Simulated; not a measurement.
# Al2C2Fe, PBE: a self-consistent calculation at fixed positions

Program: an electronic-structure code (development build), plane waves with its own PAW datasets. The cell is a known structure type with other elements put in, then strained and with its atoms displaced. It was generated, and needn't be a real material.

## Input

Lengths are in Å, energies in eV and positions fractional. Keys for the starting density, mixing and convergence are left out.

```yaml
crystal:
  lattice:
    - [3.203522, -0.084107, -0.019597]
    - [-1.6746, 2.944883, 0.046666]
    - [-0.033757, 0.07333, 5.781332]
  atoms:
    - { symbol: Al, position: [0.309219, 0.660352, 0.35834] }
    - { symbol: Al, position: [0.669225, 0.349941, 0.612433] }
    - { symbol: C, position: [0.368561, 0.664293, 0.74708] }
    - { symbol: C, position: [0.648188, 0.327208, 0.279937] }
    - { symbol: Fe, position: [0.002628, 0.026752, 0.000926] }
kpoints:
  mp_grid: { grid: [7, 6, 3], shift: [0.5, 0.0, 0.0] }
magnetization:
  spin_polarized: false
scf:
  occupations: { method: fermi_dirac }
  lower_state_search: "off"
hamiltonian:
  pseudopotentials: { kind: paw }
  xc: pbe
basis:
  ecutwfc: 420
```

## Result

- Free energy: -6053.4300 eV per cell, -1210.6860 eV per atom (its zero depends on the PAW datasets)
- Energy extrapolated to zero smearing: -6053.3510 eV per cell
- Valence electrons: 30
- k-points at the start of the run: 64
- Spin: not polarised

Electrons near each atom are the smooth valence density's integral over a sphere (radii in Å: Al 1.40, C 1.06, Fe 1.40). The spheres may overlap, only waves up to 11 Å⁻¹ are summed, and the values aren't ionic charges.

| Atom | Electrons |
|---|---|
| Al 1 | 3.38 |
| Al 2 | 3.30 |
| C 3 | 3.82 |
| C 4 | 4.06 |
| Fe 5 | 15.36 |

Long-wave Fourier components of the smooth valence density, as its integral over the cell times exp(-iG·r), in electrons:

| h k l | d, Å | Re | Im |
|---|---|---|---|
| 0 0 1 | 5.780 | 11.0 | -0.28 |
| 0 1 0 | 2.899 | 8.16 | -1.98 |
| 0 0 2 | 2.890 | 6.65 | 0.72 |
| 1 -1 0 | 2.864 | 8.87 | 1.73 |
| 1 0 0 | 2.743 | 7.73 | 0.00 |
| 0 1 1 | 2.618 | 7.51 | -1.56 |
| 1 -1 -1 | 2.590 | 14.1 | 1.63 |
| 0 1 -1 | 2.566 | 13.9 | -1.28 |
| 1 -1 1 | 2.544 | 7.11 | 2.25 |
| 1 0 1 | 2.481 | 13.2 | -0.67 |
| 1 0 -1 | 2.476 | 7.79 | -0.24 |
| 0 1 2 | 2.073 | 10.5 | -1.79 |
| 1 -1 -2 | 2.057 | 8.58 | 1.53 |
| 0 1 -2 | 2.022 | 8.74 | -1.11 |

This state isn't known to be the ground state.
